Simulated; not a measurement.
# Ru, RPBE: a self-consistent calculation at fixed positions

Program: an electronic-structure code (development build), plane waves with its own PAW datasets. The system is an isolated atom, molecule or cluster in a periodic box.

## Input

Lengths are in Å, energies in eV and positions fractional. Keys for the starting density, mixing and convergence are left out.

```yaml
crystal:
  lattice:
    - [8.843234, 0.0, 0.0]
    - [0.0, 8.843234, 0.0]
    - [0.0, 0.0, 8.843234]
  atoms:
    - { symbol: Ru, position: [0.5, 0.5, 0.5], spin: 4.0 }
kpoints:
  mp_grid: { grid: [1, 1, 1], shift: [0.0, 0.0, 0.0] }
magnetization:
  spin_polarized: true
scf:
  occupations: { method: gaussian, width: 0.0239 }
hamiltonian:
  pseudopotentials: { kind: paw }
  xc: rpbe
basis:
  ecutwfc: 420
```

## Result

- Free energy: -5880.0104 eV per cell, -5880.0104 eV per atom (its zero depends on the PAW datasets)
- Energy extrapolated to zero smearing: -5880.0104 eV per cell
- Valence electrons: 16
- k-points at the start of the run: 1 (the crystal's symmetry wasn't imposed)
- Spin: collinear
- Total spin moment of the cell: about 4.0 μB

Electrons near each atom are the smooth valence density's integral over a sphere (radii in Å: Ru 1.40). The spheres may overlap, only waves up to 11 Å⁻¹ are summed, and the values aren't ionic charges. The spin moments are the program's own, from other spheres that don't overlap.

| Atom | Electrons | Spin moment, μB |
|---|---|---|
| Ru 1 | 14.45 | 3.99 |

Long-wave Fourier components of the smooth valence density, as its integral over the cell times exp(-iG·r), in electrons:

| h k l | d, Å | Re | Im |
|---|---|---|---|
| 0 0 1 | 8.843 | -14.9 | 0.00 |
| 0 1 0 | 8.843 | -14.9 | 0.00 |
| 1 0 0 | 8.843 | -14.9 | 0.00 |
| 0 1 1 | 6.253 | 14.0 | 0.00 |
| 0 1 -1 | 6.253 | 14.0 | 0.00 |
| 1 0 1 | 6.253 | 14.0 | 0.00 |
| 1 0 -1 | 6.253 | 14.0 | 0.00 |
| 1 1 0 | 6.253 | 14.0 | 0.00 |
| 1 -1 0 | 6.253 | 14.0 | 0.00 |
| 1 1 1 | 5.106 | -13.1 | 0.00 |
| 1 1 -1 | 5.106 | -13.1 | 0.00 |
| 1 -1 1 | 5.106 | -13.1 | 0.00 |
| 1 -1 -1 | 5.106 | -13.1 | 0.00 |
| 0 0 2 | 4.422 | 12.4 | 0.00 |

This state isn't known to be the ground state.
